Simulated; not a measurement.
# KH, LC-ωPBE: a self-consistent calculation at fixed positions

Program: an electronic-structure code (development build), plane waves with its own PAW datasets. The cell is a known structure type with other elements put in, at an estimated volume. It was generated, and needn't be a real material.

## Input

Lengths are in Å, energies in eV and positions fractional. Keys for the starting density, mixing and convergence are left out.

```yaml
crystal:
  lattice:
    - [0.0, 2.895856, 2.895856]
    - [2.895856, 0.0, 2.895856]
    - [2.895856, 2.895856, 0.0]
  atoms:
    - { symbol: K, position: [0.0, 0.0, 0.0] }
    - { symbol: H, position: [0.5, 0.5, 0.5] }
kpoints:
  mp_grid: { grid: [3, 3, 3], shift: [0, 0, 0] }
magnetization:
  spin_polarized: false
scf:
  occupations: { method: fermi_dirac }
hamiltonian:
  pseudopotentials: { kind: paw }
  xc: lc_wpbe
basis:
  ecutwfc: 420
```

## Result

The hybrid ran on the mesh above. Its free energy and density were then corrected to a 5×5×5 mesh, by adding the change that a PBE run showed between the two meshes.

- Free energy: -1556.3179 eV per cell, -778.1590 eV per atom (its zero depends on the PAW datasets)
- Valence electrons: 10
- k-points at the start of the run: 4
- Spin: not polarised

Electrons near each atom are the smooth valence density's integral over a sphere (radii in Å: K 1.40, H 0.66). The spheres may overlap, only waves up to 11 Å⁻¹ are summed, and the values aren't ionic charges.

| Atom | Electrons |
|---|---|
| K 1 | 7.81 |
| H 2 | 0.60 |

Long-wave Fourier components of the smooth valence density, as its integral over the cell times exp(-iG·r), in electrons:

| h k l | d, Å | Re | Im |
|---|---|---|---|
| 0 0 1 | 3.344 | 4.60 | 0.00 |
| 0 1 0 | 3.344 | 4.60 | 0.00 |
| 1 0 0 | 3.344 | 4.60 | 0.00 |
| 1 1 1 | 3.344 | 4.60 | 0.00 |
| 0 1 1 | 2.896 | 5.73 | 0.00 |
| 1 0 1 | 2.896 | 5.73 | 0.00 |
| 1 1 0 | 2.896 | 5.73 | 0.00 |
| 0 1 -1 | 2.048 | 3.54 | 0.00 |
| 1 0 -1 | 2.048 | 3.54 | 0.00 |
| 1 1 2 | 2.048 | 3.54 | 0.00 |
| 1 2 1 | 2.048 | 3.54 | 0.00 |
| 1 -1 0 | 2.048 | 3.54 | 0.00 |
| 2 1 1 | 2.048 | 3.54 | 0.00 |
| 0 1 2 | 1.746 | 1.87 | 0.00 |

This state isn't known to be the ground state.
